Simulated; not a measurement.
# H6ReRhSr2, a composed functional: a self-consistent calculation at fixed positions

Program: an electronic-structure code (development build), plane waves with its own PAW datasets. The cell is a crystal's, with a point defect. It was generated, and needn't be a real material.

## Input

Lengths are in Å, energies in eV and positions fractional. Keys for the starting density, mixing and convergence are left out.

```yaml
crystal:
  lattice:
    - [0.167252, 5.544918, 0.045056]
    - [5.583659, 0.167252, -0.092021]
    - [2.94122, 2.823885, -4.016583]
  atoms:
    - { symbol: H, position: [0.215128, 0.269616, 0.003411] }
    - { symbol: H, position: [0.299881, 0.770195, 0.007512] }
    - { symbol: H, position: [0.785773, 0.720479, 0.978251] }
    - { symbol: Re, position: [0.722092, 0.212693, 0.01049] }
    - { symbol: Rh, position: [0.993024, 0.967735, 0.018135] }
    - { symbol: H, position: [0.508297, 0.510917, 0.98225] }
    - { symbol: Sr, position: [0.761808, 0.245882, 0.480798] }
    - { symbol: Sr, position: [0.25577, 0.738643, 0.49645] }
    - { symbol: H, position: [0.256961, 0.265461, 0.471871] }
    - { symbol: H, position: [0.736378, 0.73879, 0.51401] }
kpoints:
  mp_grid: { grid: [4, 4, 5], shift: [0.5, 0.5, 0.0] }
magnetization:
  spin_polarized: false
scf:
  occupations: { method: fermi_dirac }
  lower_state_search: "off"
hamiltonian:
  pseudopotentials: { kind: paw }
  xc: { exchange: { rpbe: 0.69, pbe: 0.31 }, correlation: pbesol }
basis:
  ecutwfc: 420
```

## Result

- Free energy: -24510.6866 eV per cell, -2451.0687 eV per atom (its zero depends on the PAW datasets)
- Energy extrapolated to zero smearing: -24510.6173 eV per cell
- Valence electrons: 58
- k-points at the start of the run: 40
- Spin: not polarised

Electrons near each atom are the smooth valence density's integral over a sphere (radii in Å: H 0.66, Re 1.40, Rh 1.40, Sr 1.40). The spheres may overlap, only waves up to 11 Å⁻¹ are summed, and the values aren't ionic charges.

| Atom | Electrons |
|---|---|
| H 1 | 0.59 |
| H 2 | 0.63 |
| H 3 | 0.59 |
| Re 4 | 14.49 |
| Rh 5 | 16.97 |
| H 6 | 0.58 |
| Sr 7 | 8.19 |
| Sr 8 | 8.23 |
| H 9 | 0.57 |
| H 10 | 0.58 |

Long-wave Fourier components of the smooth valence density, as its integral over the cell times exp(-iG·r), in electrons:

| h k l | d, Å | Re | Im |
|---|---|---|---|
| 0 1 1 | 4.644 | 14.2 | -9.40 |
| 1 0 0 | 4.588 | 11.2 | 11.1 |
| 1 0 1 | 4.512 | 11.8 | 9.54 |
| 0 1 0 | 4.499 | 14.6 | -7.40 |
| 1 1 1 | 4.053 | 12.1 | 4.01 |
| 0 0 1 | 3.991 | 12.8 | -2.98 |
| 1 -1 0 | 3.814 | -6.76 | 0.14 |
| 1 1 2 | 2.860 | 24.8 | 2.84 |
| 1 1 0 | 2.827 | 24.0 | 5.04 |
| 1 -1 -1 | 2.807 | 10.6 | -1.89 |
| 0 2 1 | 2.787 | 11.1 | 1.30 |
| 2 0 1 | 2.768 | 11.2 | -2.04 |
| 1 -1 1 | 2.710 | 10.2 | -1.66 |
| 1 2 2 | 2.447 | 11.8 | -2.97 |

This state isn't known to be the ground state.
